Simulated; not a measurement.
# YCo5, PBE: a self-consistent calculation at fixed positions

Program: an electronic-structure code (development build), plane waves with its own PAW datasets. The cell is strained, with displaced atoms. It was generated, and needn't be a real material.

## Input

Lengths are in Å, energies in eV and positions fractional. Keys for the starting density, mixing and convergence are left out.

```yaml
crystal:
  lattice:
    - [2.431985, 4.323574, -0.060046]
    - [-2.475451, 4.348669, 0.005814]
    - [-0.053351, -0.025364, 4.00943]
  atoms:
    - { symbol: "Y", position: [0.061044, 0.978433, 0.038416] }
    - { symbol: Co, position: [0.490687, 0.521581, 0.505007] }
    - { symbol: Co, position: [0.517956, 0.988951, 0.500132] }
    - { symbol: Co, position: [0.038461, 0.466777, 0.494459] }
    - { symbol: Co, position: [0.290824, 0.344515, 0.954161] }
    - { symbol: Co, position: [0.660073, 0.650227, 0.013436] }
kpoints:
  mp_grid: { grid: [4, 4, 5], shift: [0.0, 0.0, 0.0] }
magnetization:
  spin_polarized: false
scf:
  occupations: { method: fermi_dirac }
  lower_state_search: "off"
hamiltonian:
  pseudopotentials: { kind: paw }
  xc: pbe
basis:
  ecutwfc: 420
```

## Result

- Free energy: -29478.5102 eV per cell, -4913.0850 eV per atom (its zero depends on the PAW datasets)
- Energy extrapolated to zero smearing: -29478.2751 eV per cell
- Valence electrons: 96
- k-points at the start of the run: 42
- Spin: not polarised

Electrons near each atom are the smooth valence density's integral over a sphere (radii in Å: Y 1.40, Co 1.39). The spheres may overlap, only waves up to 11 Å⁻¹ are summed, and the values aren't ionic charges.

| Atom | Electrons |
|---|---|
| Y 1 | 9.01 |
| Co 2 | 16.87 |
| Co 3 | 16.85 |
| Co 4 | 17.07 |
| Co 5 | 17.01 |
| Co 6 | 16.87 |

Long-wave Fourier components of the smooth valence density, as its integral over the cell times exp(-iG·r), in electrons:

| h k l | d, Å | Re | Im |
|---|---|---|---|
| 1 1 0 | 4.336 | -22.4 | -4.45 |
| 0 1 0 | 4.289 | -23.5 | 0.70 |
| 1 0 0 | 4.251 | -19.5 | -7.24 |
| 0 0 1 | 4.008 | -8.02 | 1.12 |
| 1 1 -1 | 2.962 | 8.80 | -1.46 |
| 1 0 -1 | 2.960 | 3.91 | 1.68 |
| 0 1 1 | 2.954 | 6.91 | -1.68 |
| 1 1 1 | 2.925 | 0.87 | -6.10 |
| 0 1 -1 | 2.904 | -0.83 | 3.37 |
| 1 0 1 | 2.874 | 11.2 | -2.84 |
| 1 2 0 | 2.502 | 15.0 | 7.82 |
| 2 1 0 | 2.479 | 13.4 | 6.32 |
| 1 -1 0 | 2.453 | 15.0 | 10.1 |
| 2 2 0 | 2.168 | 24.5 | -7.76 |

This state isn't known to be the ground state.
